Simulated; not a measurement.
# SnH6Rb2O6, PBEsol: a self-consistent calculation at fixed positions

Program: an electronic-structure code (development build), plane waves with its own PAW datasets. The cell is a known structure type with other elements put in, then strained and with its atoms displaced. It was generated, and needn't be a real material.

## Input

Lengths are in Å, energies in eV and positions fractional. Keys for the starting density, mixing and convergence are left out.

```yaml
crystal:
  lattice:
    - [3.331601, 2.128176, 4.668287]
    - [-3.259378, 2.166572, 4.596008]
    - [0.069363, -3.864067, 4.441737]
  atoms:
    - { symbol: Sn, position: [0.9957, 0.005567, 0.007277] }
    - { symbol: H, position: [0.239408, 0.35841, 0.798052] }
    - { symbol: H, position: [0.792134, 0.236008, 0.367198] }
    - { symbol: H, position: [0.353355, 0.7974, 0.239775] }
    - { symbol: H, position: [0.76521, 0.637745, 0.203199] }
    - { symbol: H, position: [0.200441, 0.760441, 0.643387] }
    - { symbol: H, position: [0.644707, 0.202714, 0.765449] }
    - { symbol: Rb, position: [0.281035, 0.290551, 0.291315] }
    - { symbol: Rb, position: [0.713456, 0.711552, 0.713251] }
    - { symbol: O, position: [0.292308, 0.17989, 0.79471] }
    - { symbol: O, position: [0.802585, 0.290003, 0.181751] }
    - { symbol: O, position: [0.178652, 0.796965, 0.299548] }
    - { symbol: O, position: [0.694898, 0.817782, 0.206994] }
    - { symbol: O, position: [0.203473, 0.697728, 0.823291] }
    - { symbol: O, position: [0.81836, 0.203929, 0.713191] }
kpoints:
  mp_grid: { grid: [4, 4, 4], shift: [0.0, 0.0, 0.0] }
magnetization:
  spin_polarized: false
scf:
  occupations: { method: methfessel_paxton, width: 0.1227 }
  lower_state_search: "off"
hamiltonian:
  pseudopotentials: { kind: paw }
  xc: pbesol
basis:
  ecutwfc: 420
```

## Result

- Free energy: -15847.5176 eV per cell, -1056.5012 eV per atom (its zero depends on the PAW datasets)
- Energy extrapolated to zero smearing: -15847.5176 eV per cell
- Valence electrons: 74
- k-points at the start of the run: 36
- Spin: not polarised

Electrons near each atom are the smooth valence density's integral over a sphere (radii in Å: Sn 1.40, H 0.66, Rb 1.40, O 0.95). The spheres may overlap, only waves up to 11 Å⁻¹ are summed, and the values aren't ionic charges.

| Atom | Electrons |
|---|---|
| Sn 1 | 12.39 |
| H 2 | 0.99 |
| H 3 | 0.93 |
| H 4 | 0.97 |
| H 5 | 0.99 |
| H 6 | 0.96 |
| H 7 | 0.97 |
| Rb 8 | 7.47 |
| Rb 9 | 7.47 |
| O 10 | 5.76 |
| O 11 | 5.80 |
| O 12 | 5.77 |
| O 13 | 5.74 |
| O 14 | 5.76 |
| O 15 | 5.78 |

Long-wave Fourier components of the smooth valence density, as its integral over the cell times exp(-iG·r), in electrons:

| h k l | d, Å | Re | Im |
|---|---|---|---|
| 1 0 0 | 5.394 | 12.8 | 0.07 |
| 0 0 1 | 5.373 | 12.4 | -0.39 |
| 0 1 0 | 5.367 | 12.3 | -0.43 |
| 1 1 0 | 4.660 | 9.27 | -0.42 |
| 1 1 1 | 4.561 | 10.5 | -0.58 |
| 1 0 1 | 4.403 | 9.39 | 0.03 |
| 0 1 1 | 4.297 | 9.64 | -1.20 |
| 0 1 -1 | 3.439 | 7.42 | 0.12 |
| 1 0 -1 | 3.402 | 7.82 | 0.87 |
| 1 -1 0 | 3.295 | 7.18 | 1.42 |
| 2 1 1 | 3.005 | 3.92 | -0.70 |
| 1 1 -1 | 2.971 | 7.51 | 0.19 |
| 1 2 1 | 2.962 | 3.72 | -1.84 |
| 1 1 2 | 2.894 | 3.37 | 0.14 |

This state isn't known to be the ground state.
